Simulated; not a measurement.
# Se, PBE: a self-consistent calculation at fixed positions

Program: an electronic-structure code (development build), plane waves with its own PAW datasets. The cell is a known structure type with other elements put in, at an estimated volume. It was generated, and needn't be a real material.

## Input

Lengths are in Å, energies in eV and positions fractional. Keys for the starting density, mixing and convergence are left out.

```yaml
crystal:
  lattice:
    - [0.0, 2.375335, 2.375335]
    - [2.375335, 0.0, 2.375335]
    - [2.375335, 2.375335, 0.0]
  atoms:
    - { symbol: Se, position: [0.0, 0.0, 0.0] }
kpoints:
  mp_grid: { grid: [7, 7, 7], shift: [0.0, 0.0, 0.0] }
magnetization:
  spin_polarized: false
scf:
  occupations: { method: fermi_dirac }
  lower_state_search: "off"
hamiltonian:
  pseudopotentials: { kind: paw }
  xc: pbe
basis:
  ecutwfc: 420
```

## Result

- Free energy: -5468.0988 eV per cell, -5468.0988 eV per atom (its zero depends on the PAW datasets)
- Energy extrapolated to zero smearing: -5468.0714 eV per cell
- Valence electrons: 16
- k-points at the start of the run: 20
- Spin: not polarised

Electrons near each atom are the smooth valence density's integral over a sphere (radii in Å: Se 1.40). The spheres may overlap, only waves up to 11 Å⁻¹ are summed, and the values aren't ionic charges.

| Atom | Electrons |
|---|---|
| Se 1 | 14.49 |

Long-wave Fourier components of the smooth valence density, as its integral over the cell times exp(-iG·r), in electrons:

| h k l | d, Å | Re | Im |
|---|---|---|---|
| 0 0 1 | 2.743 | 10.1 | 0.00 |
| 0 1 0 | 2.743 | 10.1 | 0.00 |
| 1 0 0 | 2.743 | 10.1 | 0.00 |
| 1 1 1 | 2.743 | 10.1 | 0.00 |
| 0 1 1 | 2.375 | 9.05 | 0.00 |
| 1 0 1 | 2.375 | 9.05 | 0.00 |
| 1 1 0 | 2.375 | 9.05 | 0.00 |
| 0 1 -1 | 1.680 | 6.49 | 0.00 |
| 1 0 -1 | 1.680 | 6.49 | 0.00 |
| 1 1 2 | 1.680 | 6.49 | 0.00 |
| 1 2 1 | 1.680 | 6.49 | 0.00 |
| 1 -1 0 | 1.680 | 6.49 | 0.00 |
| 2 1 1 | 1.680 | 6.49 | 0.00 |
| 0 1 2 | 1.432 | 5.34 | 0.00 |

This state isn't known to be the ground state.
